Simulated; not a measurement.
# Ge2Mn2DyCa, PBE: a self-consistent calculation at fixed positions

Program: an electronic-structure code (development build), plane waves with its own PAW datasets. The cell is a crystal's, with a point defect. It was generated, and needn't be a real material.

## Input

Lengths are in Å, energies in eV and positions fractional. Keys for the starting density, mixing and convergence are left out.

```yaml
crystal:
  lattice:
    - [4.25196, -0.040209, -0.067395]
    - [-0.040209, 4.360148, 0.03414]
    - [-0.112711, 0.057095, 7.283109]
  atoms:
    - { symbol: Ge, position: [0.180486, 0.239032, 0.704601] }
    - { symbol: Ge, position: [0.748572, 0.747938, 0.28622] }
    - { symbol: Mn, position: [0.784433, 0.274822, 0.525654] }
    - { symbol: Mn, position: [0.283685, 0.783163, 0.471655] }
    - { symbol: Dy, position: [0.283925, 0.215983, 0.177368] }
    - { symbol: Ca, position: [0.778979, 0.76565, 0.828967] }
kpoints:
  mp_grid: { grid: [4, 4, 3], shift: [0.5, 0.5, 0.5] }
magnetization:
  spin_polarized: false
scf:
  occupations: { method: fermi_dirac }
  lower_state_search: "off"
hamiltonian:
  pseudopotentials: { kind: paw }
  xc: pbe
basis:
  ecutwfc: 420
```

## Result

- Free energy: -28805.8317 eV per cell, -4800.9719 eV per atom (its zero depends on the PAW datasets)
- Energy extrapolated to zero smearing: -28805.2918 eV per cell
- Valence electrons: 88
- k-points at the start of the run: 24
- Spin: not polarised

Electrons near each atom are the smooth valence density's integral over a sphere (radii in Å: Ge 1.40, Mn 1.40, Dy 1.40, Ca 1.40). The spheres may overlap, only waves up to 11 Å⁻¹ are summed, and the values aren't ionic charges.

| Atom | Electrons |
|---|---|
| Ge 1 | 13.21 |
| Ge 2 | 13.02 |
| Mn 3 | 14.52 |
| Mn 4 | 14.33 |
| Dy 5 | 17.87 |
| Ca 6 | 8.45 |

Long-wave Fourier components of the smooth valence density, as its integral over the cell times exp(-iG·r), in electrons:

| h k l | d, Å | Re | Im |
|---|---|---|---|
| 0 0 1 | 7.280 | -22.1 | -8.99 |
| 0 1 0 | 4.359 | 5.35 | -8.16 |
| 1 0 0 | 4.250 | 2.84 | -7.01 |
| 0 1 1 | 3.765 | 7.33 | -4.47 |
| 1 0 -1 | 3.721 | 0.20 | -12.0 |
| 0 1 -1 | 3.715 | -5.54 | -0.27 |
| 0 0 2 | 3.640 | -9.34 | -6.59 |
| 1 0 1 | 3.622 | -4.36 | 6.23 |
| 1 -1 0 | 3.071 | 15.3 | -1.59 |
| 1 1 0 | 3.016 | -17.1 | -11.5 |
| 1 -1 -1 | 2.864 | 30.4 | 1.80 |
| 0 1 2 | 2.815 | -31.2 | 2.82 |
| 1 0 -2 | 2.808 | 13.6 | 4.06 |
| 1 1 -1 | 2.797 | -24.1 | 2.14 |

This state isn't known to be the ground state.
